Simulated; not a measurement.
# AgC4H12, r2SCAN: a self-consistent calculation at fixed positions

Program: an electronic-structure code (development build), plane waves with its own PAW datasets. The system is an isolated atom, molecule or cluster in a periodic box.

## Input

Lengths are in Å, energies in eV and positions fractional. Keys for the starting density, mixing and convergence are left out.

```yaml
crystal:
  lattice:
    - [12.368508, 0.0, 0.0]
    - [0.0, 12.368508, 0.0]
    - [0.0, 0.0, 12.368508]
  atoms:
    - { symbol: Ag, position: [0.5, 0.5, 0.5] }
    - { symbol: C, position: [0.672460427, 0.5, 0.5] }
    - { symbol: H, position: [0.701542351, 0.5, 0.583190247] }
    - { symbol: H, position: [0.701542351, 0.427955132, 0.458404876] }
    - { symbol: H, position: [0.701542351, 0.572044868, 0.458404876] }
    - { symbol: C, position: [0.5, 0.672460427, 0.5] }
    - { symbol: H, position: [0.5, 0.701542351, 0.583190247] }
    - { symbol: H, position: [0.572044868, 0.701542351, 0.458404876] }
    - { symbol: H, position: [0.427955132, 0.701542351, 0.458404876] }
    - { symbol: C, position: [0.327539573, 0.5, 0.5] }
    - { symbol: H, position: [0.298457649, 0.5, 0.583190247] }
    - { symbol: H, position: [0.298457649, 0.572044868, 0.458404876] }
    - { symbol: H, position: [0.298457649, 0.427955132, 0.458404876] }
    - { symbol: C, position: [0.5, 0.327539573, 0.5] }
    - { symbol: H, position: [0.5, 0.298457649, 0.583190247] }
    - { symbol: H, position: [0.427955132, 0.298457649, 0.458404876] }
    - { symbol: H, position: [0.572044868, 0.298457649, 0.458404876] }
kpoints:
  mp_grid: { grid: [1, 1, 1], shift: [0.0, 0.0, 0.0] }
magnetization:
  spin_polarized: false
scf:
  occupations: { method: cold, width: 0.1553 }
  lower_state_search: "off"
hamiltonian:
  pseudopotentials: { kind: paw }
  xc: r2scan
basis:
  ecutwfc: 500
```

## Result

- Free energy: -8799.0231 eV per cell, -517.5896 eV per atom (its zero depends on the PAW datasets)
- Energy extrapolated to zero smearing: -8799.0050 eV per cell
- Valence electrons: 47
- k-points at the start of the run: 1
- Spin: not polarised

Electrons near each atom are the smooth valence density's integral over a sphere (radii in Å: Ag 1.40, C 1.06, H 0.66). The spheres may overlap, only waves up to 11 Å⁻¹ are summed, and the values aren't ionic charges.

| Atom | Electrons |
|---|---|
| Ag 1 | 18.41 |
| C 2 | 4.34 |
| H 3 | 0.87 |
| H 4 | 0.88 |
| H 5 | 0.88 |
| C 6 | 4.34 |
| H 7 | 0.87 |
| H 8 | 0.88 |
| H 9 | 0.88 |
| C 10 | 4.34 |
| H 11 | 0.87 |
| H 12 | 0.88 |
| H 13 | 0.88 |
| C 14 | 4.34 |
| H 15 | 0.87 |
| H 16 | 0.88 |
| H 17 | 0.88 |

Long-wave Fourier components of the smooth valence density, as its integral over the cell times exp(-iG·r), in electrons:

| h k l | d, Å | Re | Im |
|---|---|---|---|
| 0 0 1 | 12.368 | -44.9 | -0.06 |
| 0 1 0 | 12.368 | -37.1 | 0.00 |
| 1 0 0 | 12.368 | -37.1 | 0.00 |
| 0 1 1 | 8.746 | 35.6 | -0.04 |
| 0 1 -1 | 8.746 | 35.6 | 0.04 |
| 1 0 1 | 8.746 | 35.6 | -0.04 |
| 1 0 -1 | 8.746 | 35.6 | 0.04 |
| 1 1 0 | 8.746 | 28.2 | 0.00 |
| 1 -1 0 | 8.746 | 28.2 | 0.00 |
| 1 1 1 | 7.141 | -27.3 | 0.03 |
| 1 1 -1 | 7.141 | -27.3 | -0.03 |
| 1 -1 1 | 7.141 | -27.3 | 0.03 |
| 1 -1 -1 | 7.141 | -27.3 | -0.03 |
| 0 0 2 | 6.184 | 39.4 | 0.42 |

This state isn't known to be the ground state.
